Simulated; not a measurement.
# BaIr2Ge2, a composed functional: a self-consistent calculation at fixed positions

Program: an electronic-structure code (development build), plane waves with its own PAW datasets. The cell is a known structure type with other elements put in, at an estimated volume. It was generated, and needn't be a real material.

## Input

Lengths are in Å, energies in eV and positions fractional. Keys for the starting density, mixing and convergence are left out.

```yaml
crystal:
  lattice:
    - [0.0, 4.365883, 0.0]
    - [4.365883, 0.0, 0.0]
    - [2.182942, 2.182942, -5.758225]
  atoms:
    - { symbol: Ba, position: [0.0, 0.0, 0.0] }
    - { symbol: Ir, position: [0.75, 0.25, 0.5] }
    - { symbol: Ir, position: [0.25, 0.75, 0.5] }
    - { symbol: Ge, position: [0.33842, 0.33842, 0.32316] }
    - { symbol: Ge, position: [0.66158, 0.66158, 0.67684] }
kpoints:
  mp_grid: { grid: [3, 3, 2], shift: [0, 0, 0] }
magnetization:
  spin_polarized: false
scf:
  occupations: { method: gaussian, width: 0.1748 }
hamiltonian:
  pseudopotentials: { kind: paw }
  xc: { exchange: pbe, correlation: pbe, exx: { coeff: 0.241 } }
basis:
  ecutwfc: 420
```

## Result

The hybrid ran on the mesh above. Its free energy and density were then corrected to a 5×5×3 mesh, by adding the change that a PBE run showed between the two meshes.

- Free energy: -38416.1904 eV per cell, -7683.2381 eV per atom (its zero depends on the PAW datasets)
- Valence electrons: 72
- k-points at the start of the run: 8
- Spin: not polarised

Electrons near each atom are the smooth valence density's integral over a sphere (radii in Å: Ba 1.40, Ir 1.40, Ge 1.40). The spheres may overlap, only waves up to 11 Å⁻¹ are summed, and the values aren't ionic charges.

| Atom | Electrons |
|---|---|
| Ba 1 | 7.39 |
| Ir 2 | 16.16 |
| Ir 3 | 16.16 |
| Ge 4 | 13.52 |
| Ge 5 | 13.52 |

Long-wave Fourier components of the smooth valence density, as the integral over the cell of the density times exp(-iG·r), in electrons:

| h k l | d, Å | Re | Im |
|---|---|---|---|
| 0 0 1 | 5.758 | -33.1 | 0.00 |
| 0 1 1 | 4.082 | -6.54 | 0.00 |
| 1 0 1 | 4.082 | -6.54 | 0.00 |
| 0 1 0 | 4.082 | -6.54 | 0.00 |
| 1 0 0 | 4.082 | -6.54 | 0.00 |
| 1 -1 0 | 3.087 | 2.68 | 0.00 |
| 1 1 1 | 3.087 | 2.69 | 0.00 |
| 0 1 2 | 2.883 | 21.8 | 0.00 |
| 0 1 -1 | 2.883 | 21.8 | 0.00 |
| 1 0 2 | 2.883 | 21.8 | 0.00 |
| 1 0 -1 | 2.883 | 21.8 | 0.00 |
| 0 0 2 | 2.879 | 10.4 | 0.00 |
| 1 -1 1 | 2.721 | 12.8 | 0.00 |
| 1 -1 -1 | 2.721 | 12.8 | 0.00 |

This state isn't known to be the ground state.
